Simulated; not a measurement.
# ThB6, a composed functional: a self-consistent calculation at fixed positions

Program: an electronic-structure code (development build), plane waves with its own PAW datasets. The cell matches entry 1009032 of the Crystallography Open Database, at 0.983 times its volume per atom.

## Input

Lengths are in Å, energies in eV and positions fractional. Keys for the starting density, mixing and convergence are left out.

```yaml
crystal:
  lattice:
    - [4.08941, 0.0, 0.0]
    - [0.0, 4.08941, 0.0]
    - [0.0, 0.0, 4.08941]
  atoms:
    - { symbol: Th, position: [0.5, 0.5, 0.5] }
    - { symbol: B, position: [0.293, 0.0, 0.0] }
    - { symbol: B, position: [0.0, 0.293, 0.0] }
    - { symbol: B, position: [0.707, 0.0, 0.0] }
    - { symbol: B, position: [0.0, 0.707, 0.0] }
    - { symbol: B, position: [0.0, 0.0, 0.293] }
    - { symbol: B, position: [0.0, 0.0, 0.707] }
kpoints:
  mp_grid: { grid: [3, 3, 3], shift: [0, 0, 0] }
magnetization:
  spin_polarized: false
scf:
  occupations: { method: fermi_dirac, width: 0.0195 }
hamiltonian:
  pseudopotentials: { kind: paw }
  xc:
    exchange: pbe
    correlation: pbe
    exx: { coeff: 0.446, omega: 0.226 }
basis:
  ecutwfc: 420
```

## Result

The hybrid ran on the mesh above. Its free energy and density were then corrected to a 5×5×5 mesh, by adding the change that a PBE run showed between the two meshes.

- Free energy: -14177.8384 eV per cell, -2025.4055 eV per atom (its zero depends on the PAW datasets)
- Valence electrons: 30
- k-points at the start of the run: 4
- Spin: not polarised

Electrons near each atom are the smooth valence density's integral over a sphere (radii in Å: Th 1.40, B 1.15). The spheres may overlap, only waves up to 11 Å⁻¹ are summed, and the values aren't ionic charges.

| Atom | Electrons |
|---|---|
| Th 1 | 8.42 |
| B 2 | 3.81 |
| B 3 | 3.81 |
| B 4 | 3.81 |
| B 5 | 3.81 |
| B 6 | 3.81 |
| B 7 | 3.81 |

Long-wave Fourier components of the smooth valence density, as its integral over the cell times exp(-iG·r), in electrons:

| h k l | d, Å | Re | Im |
|---|---|---|---|
| 0 0 1 | 4.089 | 0.84 | 0.00 |
| 0 1 0 | 4.089 | 0.84 | 0.00 |
| 1 0 0 | 4.089 | 0.84 | 0.00 |
| 0 1 1 | 2.892 | 4.66 | 0.00 |
| 0 1 -1 | 2.892 | 4.66 | 0.00 |
| 1 0 1 | 2.892 | 4.66 | 0.00 |
| 1 0 -1 | 2.892 | 4.66 | 0.00 |
| 1 1 0 | 2.892 | 4.66 | 0.00 |
| 1 -1 0 | 2.892 | 4.66 | 0.00 |
| 1 1 1 | 2.361 | -3.42 | 0.00 |
| 1 1 -1 | 2.361 | -3.42 | 0.00 |
| 1 -1 1 | 2.361 | -3.42 | 0.00 |
| 1 -1 -1 | 2.361 | -3.42 | 0.00 |
| 0 0 2 | 2.045 | 2.54 | 0.00 |

This state isn't known to be the ground state.
